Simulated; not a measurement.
# LuSi2Y2, a composed functional: a self-consistent calculation at fixed positions

Program: an electronic-structure code (development build), plane waves with its own PAW datasets. The cell is a known structure type with other elements put in, then strained and with its atoms displaced. It was generated, and needn't be a real material.

## Input

Lengths are in Å, energies in eV and positions fractional. Keys for the starting density, mixing and convergence are left out.

```yaml
crystal:
  lattice:
    - [-0.054004, 4.604035, -0.001406]
    - [4.599218, -0.054004, -0.026686]
    - [2.302989, 2.276616, -5.238544]
  atoms:
    - { symbol: Lu, position: [0.99209, 0.98008, 0.009718] }
    - { symbol: Si, position: [0.39742, 0.377232, 0.248682] }
    - { symbol: Si, position: [0.627779, 0.611405, 0.753668] }
    - { symbol: "Y", position: [0.718063, 0.239994, 0.506033] }
    - { symbol: "Y", position: [0.244716, 0.755196, 0.500897] }
kpoints:
  mp_grid: { grid: [4, 4, 4], shift: [0.0, 0.0, 0.0] }
magnetization:
  spin_polarized: false
scf:
  occupations: { method: fermi_dirac }
  lower_state_search: "off"
hamiltonian:
  pseudopotentials: { kind: paw }
  xc:
    exchange: { pbe: { weight: 1.0, kappa: 1.202, mu: 0.1755 } }
    correlation: pbe
basis:
  ecutwfc: 420
```

## Result

- Free energy: -23585.3706 eV per cell, -4717.0741 eV per atom (its zero depends on the PAW datasets)
- Energy extrapolated to zero smearing: -23585.3060 eV per cell
- Valence electrons: 55
- k-points at the start of the run: 36
- Spin: not polarised

Electrons near each atom are the smooth valence density's integral over a sphere (radii in Å: Lu 1.40, Si 1.40, Y 1.40). The spheres may overlap, only waves up to 11 Å⁻¹ are summed, and the values aren't ionic charges.

| Atom | Electrons |
|---|---|
| Lu 1 | 22.70 |
| Si 2 | 3.54 |
| Si 3 | 3.52 |
| Y 4 | 9.30 |
| Y 5 | 9.27 |

Long-wave Fourier components of the smooth valence density, as its integral over the cell times exp(-iG·r), in electrons:

| h k l | d, Å | Re | Im |
|---|---|---|---|
| 0 0 1 | 5.224 | 4.74 | -0.95 |
| 0 1 1 | 4.227 | 16.6 | 1.22 |
| 1 0 1 | 4.214 | 18.2 | 0.13 |
| 1 0 0 | 4.211 | 15.6 | 1.13 |
| 0 1 0 | 4.191 | 17.4 | 2.39 |
| 1 -1 0 | 3.292 | 9.19 | -2.89 |
| 1 1 1 | 3.216 | 9.11 | 0.64 |
| 1 -1 -1 | 2.795 | 26.0 | 0.98 |
| 0 1 2 | 2.792 | 17.8 | 0.08 |
| 1 0 2 | 2.779 | 17.1 | -1.42 |
| 1 0 -1 | 2.776 | 18.3 | 1.79 |
| 1 -1 1 | 2.776 | 25.7 | -1.42 |
| 0 1 -1 | 2.761 | 16.5 | 3.05 |
| 1 1 2 | 2.749 | 25.4 | 1.71 |

This state isn't known to be the ground state.
